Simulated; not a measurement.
# Cs2Ni2Br6, PBE: a self-consistent calculation at fixed positions

Program: an electronic-structure code (development build), plane waves with its own PAW datasets. The cell is disordered. It was generated, and needn't be a real material.

## Input

Lengths are in Å, energies in eV and positions fractional. Keys for the starting density, mixing and convergence are left out.

```yaml
crystal:
  lattice:
    - [6.397159, 0.909208, 0.404572]
    - [-0.914092, 6.525415, 1.030369]
    - [-1.005678, 1.415292, 7.383545]
  atoms:
    - { symbol: Cs, position: [0.781971, 0.185114, 0.486068] }
    - { symbol: Cs, position: [0.98239, 0.640549, 0.960434] }
    - { symbol: Ni, position: [0.492394, 0.574712, 0.138553] }
    - { symbol: Ni, position: [0.445994, 0.963911, 0.174403] }
    - { symbol: Br, position: [0.21034, 0.195131, 0.85041] }
    - { symbol: Br, position: [0.266079, 0.235406, 0.31724] }
    - { symbol: Br, position: [0.442245, 0.882901, 0.79806] }
    - { symbol: Br, position: [0.819643, 0.139259, 0.971938] }
    - { symbol: Br, position: [0.068251, 0.836111, 0.32955] }
    - { symbol: Br, position: [0.541155, 0.500929, 0.752763] }
kpoints:
  mp_grid: { grid: [3, 3, 3], shift: [0.5, 0.5, 0.5] }
magnetization:
  spin_polarized: false
scf:
  occupations: { method: fermi_dirac }
  lower_state_search: "off"
hamiltonian:
  pseudopotentials: { kind: paw }
  xc: pbe
basis:
  ecutwfc: 420
```

## Result

- Free energy: -39721.4652 eV per cell, -3972.1465 eV per atom (its zero depends on the PAW datasets)
- Energy extrapolated to zero smearing: -39721.2470 eV per cell
- Valence electrons: 96
- k-points at the start of the run: 14
- Spin: not polarised

Electrons near each atom are the smooth valence density's integral over a sphere (radii in Å: Cs 1.40, Ni 1.38, Br 1.40). The spheres may overlap, only waves up to 11 Å⁻¹ are summed, and the values aren't ionic charges.

| Atom | Electrons |
|---|---|
| Cs 1 | 6.70 |
| Cs 2 | 6.70 |
| Ni 3 | 17.03 |
| Ni 4 | 16.96 |
| Br 5 | 6.04 |
| Br 6 | 6.05 |
| Br 7 | 6.01 |
| Br 8 | 6.01 |
| Br 9 | 6.03 |
| Br 10 | 5.99 |

Long-wave Fourier components of the smooth valence density, as the integral over the cell of the density times exp(-iG·r), in electrons:

| h k l | d, Å | Re | Im |
|---|---|---|---|
| 0 0 1 | 7.093 | 24.4 | -20.1 |
| 1 0 0 | 6.465 | -26.7 | -8.15 |
| 0 1 0 | 6.242 | 7.28 | 3.71 |
| 0 1 1 | 5.808 | 3.43 | 4.16 |
| 1 0 -1 | 4.905 | -5.49 | -18.9 |
| 1 0 1 | 4.660 | -21.2 | 11.8 |
| 1 1 0 | 4.557 | 4.89 | -14.1 |
| 1 -1 0 | 4.427 | -1.01 | 3.36 |
| 1 -1 -1 | 4.354 | 0.62 | 1.81 |
| 1 1 1 | 4.289 | -7.36 | -7.87 |
| 0 1 -1 | 4.034 | -11.0 | 14.7 |
| 0 1 2 | 3.692 | 6.78 | -1.24 |
| 0 0 2 | 3.546 | -12.2 | -10.7 |
| 1 1 -1 | 3.499 | 2.33 | -8.33 |

This state isn't known to be the ground state. Spin polarisation was switched off, and a magnetic state may lie much lower.
